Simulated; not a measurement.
# BaIrO3, a composed functional: a self-consistent calculation at fixed positions

Program: an electronic-structure code (development build), plane waves with its own PAW datasets. The cell is strained, with displaced atoms. It was generated, and needn't be a real material.

## Input

Lengths are in Å, energies in eV and positions fractional. Keys for the starting density, mixing and convergence are left out.

```yaml
crystal:
  lattice:
    - [4.030065, -0.035645, -0.007262]
    - [-0.035645, 4.056235, -0.014854]
    - [-0.007262, -0.014854, 4.030808]
  atoms:
    - { symbol: Ba, position: [0.45741, 0.485509, 0.47626] }
    - { symbol: Ir, position: [0.993129, 0.979146, 0.988494] }
    - { symbol: O, position: [0.977975, 0.47284, 0.029277] }
    - { symbol: O, position: [0.512887, 0.990671, 0.99658] }
    - { symbol: O, position: [0.04039, 0.009589, 0.445297] }
kpoints:
  mp_grid: { grid: [5, 5, 5], shift: [0.5, 0.0, 0.5] }
magnetization:
  spin_polarized: false
scf:
  occupations: { method: fermi_dirac }
  lower_state_search: "off"
hamiltonian:
  pseudopotentials: { kind: paw }
  xc: { exchange: { b88: 0.72, rpw86: 0.28 }, correlation: pbesol }
basis:
  ecutwfc: 420
```

## Result

- Free energy: -19706.8217 eV per cell, -3941.3643 eV per atom (its zero depends on the PAW datasets)
- Energy extrapolated to zero smearing: -19706.7613 eV per cell
- Valence electrons: 45
- k-points at the start of the run: 63
- Spin: not polarised

Electrons near each atom are the smooth valence density's integral over a sphere (radii in Å: Ba 1.40, Ir 1.40, O 0.95). The spheres may overlap, only waves up to 11 Å⁻¹ are summed, and the values aren't ionic charges.

| Atom | Electrons |
|---|---|
| Ba 1 | 7.46 |
| Ir 2 | 16.45 |
| O 3 | 5.72 |
| O 4 | 5.73 |
| O 5 | 5.77 |

Long-wave Fourier components of the smooth valence density, as the integral over the cell of the density times exp(-iG·r), in electrons:

| h k l | d, Å | Re | Im |
|---|---|---|---|
| 0 1 0 | 4.056 | 12.0 | 0.23 |
| 0 0 1 | 4.031 | 12.3 | -2.47 |
| 1 0 0 | 4.030 | 12.0 | -1.06 |
| 1 -1 0 | 2.884 | 8.07 | -0.37 |
| 0 1 -1 | 2.870 | 8.72 | 0.71 |
| 1 0 -1 | 2.855 | 8.60 | 4.38 |
| 0 1 1 | 2.848 | 7.90 | 1.84 |
| 1 0 1 | 2.845 | 7.73 | 2.02 |
| 1 1 0 | 2.834 | 7.62 | 0.11 |
| 1 -1 1 | 2.348 | -5.25 | -0.03 |
| 1 -1 -1 | 2.343 | -4.97 | 0.67 |
| 1 1 -1 | 2.327 | -4.24 | 1.04 |
| 1 1 1 | 2.310 | -5.34 | 0.40 |
| 0 2 0 | 2.028 | 15.6 | 2.72 |

This state isn't known to be the ground state.
